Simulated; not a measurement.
# SnHgK2Se4, r2SCAN: a self-consistent calculation at fixed positions

Program: an electronic-structure code (development build), plane waves with its own PAW datasets. The cell is strained, with displaced atoms. It was generated, and needn't be a real material.

## Input

Lengths are in Å, energies in eV and positions fractional. Keys for the starting density, mixing and convergence are left out.

```yaml
crystal:
  lattice:
    - [-4.134432, 3.986147, 3.405846]
    - [4.126179, -3.966129, 3.373025]
    - [3.975546, 3.807243, -3.382606]
  atoms:
    - { symbol: Sn, position: [0.506397, 0.512889, 0.010772] }
    - { symbol: Hg, position: [0.000642, 0.986538, 0.993537] }
    - { symbol: K, position: [0.493495, 0.005877, 0.507948] }
    - { symbol: K, position: [0.006518, 0.509738, 0.505335] }
    - { symbol: Se, position: [0.568681, 0.558555, 0.656347] }
    - { symbol: Se, position: [0.430405, 0.084773, 0.998091] }
    - { symbol: Se, position: [0.902927, 0.905813, 0.344262] }
    - { symbol: Se, position: [0.110338, 0.442925, 0.001828] }
kpoints:
  mp_grid: { grid: [4, 4, 3], shift: [0.5, 0.5, 0.0] }
magnetization:
  spin_polarized: false
scf:
  occupations: { method: fermi_dirac }
  lower_state_search: "off"
hamiltonian:
  pseudopotentials: { kind: paw }
  xc: r2scan
basis:
  ecutwfc: 500
```

## Result

- Free energy: -44870.4411 eV per cell, -5608.8051 eV per atom (its zero depends on the PAW datasets)
- Energy extrapolated to zero smearing: -44870.4411 eV per cell
- Valence electrons: 116
- k-points at the start of the run: 24
- Spin: not polarised

Electrons near each atom are the smooth valence density's integral over a sphere (radii in Å: Sn 1.40, Hg 1.40, K 1.40, Se 1.40). The spheres may overlap, only waves up to 11 Å⁻¹ are summed, and the values aren't ionic charges.

| Atom | Electrons |
|---|---|
| Sn 1 | 12.42 |
| Hg 2 | 18.66 |
| K 3 | 7.83 |
| K 4 | 7.83 |
| Se 5 | 15.13 |
| Se 6 | 15.08 |
| Se 7 | 15.16 |
| Se 8 | 15.13 |

Long-wave Fourier components of the smooth valence density, as its integral over the cell times exp(-iG·r), in electrons:

| h k l | d, Å | Re | Im |
|---|---|---|---|
| 1 -1 0 | 5.729 | 27.5 | -1.81 |
| 0 0 1 | 5.504 | 26.6 | 0.57 |
| 1 0 -1 | 5.203 | 2.59 | -2.60 |
| 0 1 0 | 5.192 | 3.14 | 3.31 |
| 1 0 0 | 5.128 | 2.48 | -1.20 |
| 0 1 -1 | 5.099 | 3.01 | 1.62 |
| 1 -1 -1 | 4.048 | 8.43 | 1.13 |
| 1 -1 1 | 3.894 | 10.6 | -0.02 |
| 1 1 -1 | 3.389 | -12.4 | 0.24 |
| 2 -1 -1 | 3.222 | 7.87 | 28.7 |
| 1 -2 0 | 3.209 | 4.27 | -35.8 |
| 2 -1 0 | 3.164 | 7.53 | 33.8 |
| 1 -2 1 | 3.147 | 3.90 | -36.0 |
| 0 1 1 | 3.135 | 6.19 | -28.8 |

This state isn't known to be the ground state.
